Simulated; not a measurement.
# PbAu, a composed functional: a self-consistent calculation at fixed positions

Program: an electronic-structure code (development build), plane waves with its own PAW datasets. The cell is a known structure type with other elements put in, at an estimated volume, with no exact symmetry. It was generated, and needn't be a real material.

## Input

Lengths are in Å, energies in eV and positions fractional. Keys for the starting density, mixing and convergence are left out.

```yaml
crystal:
  lattice:
    - [3.59738252, 0.05864715, -0.00688528]
    - [0.05864715, 3.89333966, 0.00057302]
    - [-0.00688528, 0.00057302, 3.81228166]
  atoms:
    - { symbol: Pb, position: [0.027146, 0.047115, 0.020544] }
    - { symbol: Au, position: [0.488062, 0.592395, 0.490627] }
kpoints:
  mp_grid: { grid: [5, 5, 5], shift: [0.0, 0.0, 0.0] }
magnetization:
  spin_polarized: false
scf:
  occupations: { method: fermi_dirac }
  lower_state_search: "off"
hamiltonian:
  pseudopotentials: { kind: paw }
  xc:
    exchange: { pbe: { weight: 1.0, kappa: 1.028, mu: 0.1781 } }
    correlation: lda
basis:
  ecutwfc: 420
```

## Result

- Free energy: -25116.4666 eV per cell, -12558.2333 eV per atom (its zero depends on the PAW datasets)
- Energy extrapolated to zero smearing: -25116.4385 eV per cell
- Valence electrons: 33
- k-points at the start of the run: 63
- Spin: not polarised

Electrons near each atom are the smooth valence density's integral over a sphere (radii in Å: Pb 1.40, Au 1.40). The spheres may overlap, only waves up to 11 Å⁻¹ are summed, and the values aren't ionic charges.

| Atom | Electrons |
|---|---|
| Pb 1 | 11.92 |
| Au 2 | 17.75 |

Long-wave Fourier components of the smooth valence density, as its integral over the cell times exp(-iG·r), in electrons:

| h k l | d, Å | Re | Im |
|---|---|---|---|
| 0 1 0 | 3.892 | -2.92 | 5.05 |
| 0 0 1 | 3.812 | -4.85 | -2.01 |
| 1 0 0 | 3.596 | -4.79 | -2.51 |
| 0 1 1 | 2.724 | 15.4 | -8.12 |
| 0 1 -1 | 2.723 | 15.2 | -7.54 |
| 1 1 0 | 2.683 | 15.1 | -8.08 |
| 1 0 -1 | 2.621 | 16.7 | -0.10 |
| 1 0 1 | 2.611 | 16.2 | -0.48 |
| 1 -1 0 | 2.601 | 14.3 | 7.04 |
| 1 1 -1 | 2.197 | -2.16 | 2.71 |
| 1 1 1 | 2.192 | -3.20 | 0.71 |
| 1 -1 -1 | 2.151 | -1.86 | -3.23 |
| 1 -1 1 | 2.146 | -1.13 | -5.19 |
| 0 2 0 | 1.946 | 6.04 | -8.45 |

This state isn't known to be the ground state.
